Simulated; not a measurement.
# Li2O8P2Ni2, PBE: a self-consistent calculation at fixed positions

Program: an electronic-structure code (development build), plane waves with its own PAW datasets. The cell is disordered. It was generated, and needn't be a real material.

## Input

Lengths are in Å, energies in eV and positions fractional. Keys for the starting density, mixing and convergence are left out.

```yaml
crystal:
  lattice:
    - [5.062137, 0.815293, -0.06889]
    - [-0.590539, 5.311076, -0.087132]
    - [-0.232022, -0.37327, 5.119617]
  atoms:
    - { symbol: Li, position: [0.814206, 0.653441, 0.291301] }
    - { symbol: Li, position: [0.39757, 0.707543, 0.538441] }
    - { symbol: O, position: [0.783323, 0.314798, 0.017754] }
    - { symbol: O, position: [0.789958, 0.33109, 0.53108] }
    - { symbol: O, position: [0.477598, 0.22225, 0.412831] }
    - { symbol: O, position: [0.690265, 0.041291, 0.239127] }
    - { symbol: P, position: [0.27573, 0.334298, 0.716683] }
    - { symbol: P, position: [0.567585, 0.018022, 0.862764] }
    - { symbol: O, position: [0.433555, 0.748817, 0.088886] }
    - { symbol: O, position: [0.094545, 0.820601, 0.011038] }
    - { symbol: O, position: [0.015072, 0.104942, 0.856519] }
    - { symbol: O, position: [0.838753, 0.724889, 0.727736] }
    - { symbol: Ni, position: [0.219376, 0.418105, 0.152088] }
    - { symbol: Ni, position: [0.083361, 0.051264, 0.383468] }
kpoints:
  mp_grid: { grid: [4, 4, 4], shift: [0.0, 0.0, 0.5] }
magnetization:
  spin_polarized: false
scf:
  occupations: { method: fermi_dirac }
  lower_state_search: "off"
hamiltonian:
  pseudopotentials: { kind: paw }
  xc: pbe
basis:
  ecutwfc: 420
```

## Result

- Free energy: -18112.9939 eV per cell, -1293.7853 eV per atom (its zero depends on the PAW datasets)
- Energy extrapolated to zero smearing: -18112.8359 eV per cell
- Valence electrons: 100
- k-points at the start of the run: 32
- Spin: not polarised

Electrons near each atom are the smooth valence density's integral over a sphere (radii in Å: Li 1.40, O 0.95, P 1.39, Ni 1.38). The spheres may overlap, only waves up to 11 Å⁻¹ are summed, and the values aren't ionic charges.

| Atom | Electrons |
|---|---|
| Li 1 | 3.02 |
| Li 2 | 2.89 |
| O 3 | 5.42 |
| O 4 | 5.38 |
| O 5 | 5.53 |
| O 6 | 5.52 |
| P 7 | 4.73 |
| P 8 | 4.58 |
| O 9 | 5.46 |
| O 10 | 5.37 |
| O 11 | 5.42 |
| O 12 | 5.37 |
| Ni 13 | 17.52 |
| Ni 14 | 17.51 |

Long-wave Fourier components of the smooth valence density, as its integral over the cell times exp(-iG·r), in electrons:

| h k l | d, Å | Re | Im |
|---|---|---|---|
| 0 1 0 | 5.321 | 7.79 | -16.2 |
| 1 0 0 | 5.111 | 15.4 | -11.4 |
| 0 0 1 | 5.109 | 4.18 | -21.1 |
| 0 1 -1 | 3.843 | -2.23 | 7.48 |
| 1 1 0 | 3.769 | 6.35 | 1.02 |
| 1 0 -1 | 3.738 | 12.9 | -3.97 |
| 1 -1 0 | 3.608 | 12.1 | 8.56 |
| 0 1 1 | 3.546 | -19.4 | 6.10 |
| 1 0 1 | 3.500 | -15.4 | -6.48 |
| 1 1 -1 | 3.198 | -9.40 | 9.87 |
| 1 -1 1 | 2.959 | 1.44 | 9.54 |
| 1 -1 -1 | 2.936 | -18.7 | 17.1 |
| 1 1 1 | 2.891 | 1.20 | 8.71 |
| 0 2 0 | 2.660 | 0.94 | 2.55 |

This state isn't known to be the ground state.
